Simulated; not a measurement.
# LaBrCH3, r2SCAN: a self-consistent calculation at fixed positions

Program: an electronic-structure code (development build), plane waves with its own PAW datasets. The system is an isolated atom, molecule or cluster in a periodic box.

## Input

Lengths are in Å, energies in eV and positions fractional. Keys for the starting density, mixing and convergence are left out.

```yaml
crystal:
  lattice:
    - [14.709681, 0.0, 0.0]
    - [0.0, 14.709681, 0.0]
    - [0.0, 0.0, 14.709681]
  atoms:
    - { symbol: La, position: [0.5, 0.5, 0.5], spin: 1.0 }
    - { symbol: Br, position: [0.5, 0.5, 0.717882063] }
    - { symbol: C, position: [0.5, 0.5, 0.310787145] }
    - { symbol: H, position: [0.5, 0.569949797, 0.286333862] }
    - { symbol: H, position: [0.560578301, 0.465025102, 0.286333862] }
    - { symbol: H, position: [0.439421699, 0.465025102, 0.286333862] }
kpoints:
  mp_grid: { grid: [1, 1, 1], shift: [0.0, 0.0, 0.0] }
magnetization:
  spin_polarized: true
scf:
  occupations: { method: fermi_dirac }
hamiltonian:
  pseudopotentials: { kind: paw }
  xc: r2scan
basis:
  ecutwfc: 500
```

## Result

- Free energy: -9356.9408 eV per cell, -1559.4901 eV per atom (its zero depends on the PAW datasets)
- Energy extrapolated to zero smearing: -9356.9184 eV per cell
- Valence electrons: 25
- k-points at the start of the run: 1
- Spin: collinear
- Total spin moment of the cell: about 1.0 μB

Electrons near each atom are the smooth valence density's integral over a sphere (radii in Å: La 1.40, Br 1.40, C 1.06, H 0.66). The spheres may overlap, only waves up to 11 Å⁻¹ are summed, and the values aren't ionic charges. The spin moments are the program's own, from other spheres that don't overlap.

| Atom | Electrons | Spin moment, μB |
|---|---|---|
| La 1 | 8.08 | 0.28 |
| Br 2 | 6.03 | -0.01 |
| C 3 | 4.35 | 0.00 |
| H 4 | 0.87 | 0.00 |
| H 5 | 0.87 | 0.00 |
| H 6 | 0.87 | 0.00 |

Long-wave Fourier components of the smooth valence density, as its integral over the cell times exp(-iG·r), in electrons:

| h k l | d, Å | Re | Im |
|---|---|---|---|
| 0 0 1 | 14.710 | -13.4 | 0.32 |
| 0 1 0 | 14.710 | -24.0 | -0.01 |
| 1 0 0 | 14.710 | -23.9 | 0.00 |
| 0 1 1 | 10.401 | 12.9 | -0.30 |
| 0 1 -1 | 10.401 | 13.0 | 0.30 |
| 1 0 1 | 10.401 | 12.8 | -0.30 |
| 1 0 -1 | 10.401 | 12.8 | 0.30 |
| 1 1 0 | 10.401 | 23.0 | -0.02 |
| 1 -1 0 | 10.401 | 23.0 | 0.02 |
| 1 1 1 | 8.493 | -12.4 | 0.28 |
| 1 1 -1 | 8.493 | -12.3 | -0.28 |
| 1 -1 1 | 8.493 | -12.3 | 0.28 |
| 1 -1 -1 | 8.493 | -12.4 | -0.28 |
| 0 0 2 | 7.355 | -2.73 | 1.40 |

This state isn't known to be the ground state.
